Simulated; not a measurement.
# Dy2Si2O7, r2SCAN: a self-consistent calculation at fixed positions

Program: an electronic-structure code (development build), plane waves with its own PAW datasets. The cell is a known structure type with other elements put in, at an estimated volume. It was generated, and needn't be a real material.

## Input

Lengths are in Å, energies in eV and positions fractional. Keys for the starting density, mixing and convergence are left out.

```yaml
crystal:
  lattice:
    - [3.473476, 4.532063, 0.0]
    - [3.473476, -4.532063, 0.0]
    - [1.008482, 0.0, -4.696157]
  atoms:
    - { symbol: Dy, position: [0.30687, 0.69313, 0.0] }
    - { symbol: Dy, position: [0.69313, 0.30687, 0.0] }
    - { symbol: Si, position: [0.2189, 0.2189, 0.5875] }
    - { symbol: Si, position: [0.7811, 0.7811, 0.4125] }
    - { symbol: O, position: [0.0, 0.0, 0.5] }
    - { symbol: O, position: [0.3831, 0.3831, 0.2849] }
    - { symbol: O, position: [0.6169, 0.6169, 0.7151] }
    - { symbol: O, position: [0.3865, 0.0857, 0.7803] }
    - { symbol: O, position: [0.9143, 0.6135, 0.2197] }
    - { symbol: O, position: [0.6135, 0.9143, 0.2197] }
    - { symbol: O, position: [0.0857, 0.3865, 0.7803] }
kpoints:
  mp_grid: { grid: [4, 4, 4], shift: [0.5, 0.5, 0.5] }
magnetization:
  spin_polarized: false
scf:
  occupations: { method: fermi_dirac }
  lower_state_search: standard
hamiltonian:
  pseudopotentials: { kind: paw }
  xc: r2scan
basis:
  ecutwfc: 500
```

## Result

- Free energy: -26503.6972 eV per cell, -2409.4270 eV per atom (its zero depends on the PAW datasets)
- Energy extrapolated to zero smearing: -26503.4380 eV per cell
- Valence electrons: 90
- k-points at the start of the run: 20
- Spin: not polarised

Electrons near each atom are the smooth valence density's integral over a sphere (radii in Å: Dy 1.40, Si 1.40, O 0.95). The spheres may overlap, only waves up to 11 Å⁻¹ are summed, and the values aren't ionic charges.

| Atom | Electrons |
|---|---|
| Dy 1 | 17.85 |
| Dy 2 | 17.85 |
| Si 3 | 6.63 |
| Si 4 | 6.63 |
| O 5 | 5.96 |
| O 6 | 5.88 |
| O 7 | 5.88 |
| O 8 | 5.85 |
| O 9 | 5.85 |
| O 10 | 5.85 |
| O 11 | 5.85 |

Long-wave Fourier components of the smooth valence density, as the integral over the cell of the density times exp(-iG·r), in electrons:

| h k l | d, Å | Re | Im |
|---|---|---|---|
| 0 1 0 | 5.435 | -12.3 | 0.00 |
| 1 0 0 | 5.435 | -12.3 | 0.00 |
| 0 0 1 | 4.696 | 24.5 | 0.00 |
| 1 -1 0 | 4.532 | -10.2 | 0.00 |
| 0 1 1 | 3.892 | -7.31 | 0.00 |
| 1 0 1 | 3.892 | -7.31 | 0.00 |
| 1 1 0 | 3.396 | 11.4 | 0.00 |
| 0 1 -1 | 3.291 | -18.6 | 0.00 |
| 1 0 -1 | 3.291 | -18.6 | 0.00 |
| 1 -1 1 | 3.261 | -29.9 | 0.00 |
| 1 -1 -1 | 3.261 | -29.9 | 0.00 |
| 1 1 1 | 3.075 | 31.3 | 0.00 |
| 2 -1 0 | 2.761 | 17.5 | 0.00 |
| 1 -2 0 | 2.761 | 17.5 | 0.00 |

This state isn't known to be the ground state. Spin polarisation was switched off, and a magnetic state may lie much lower.
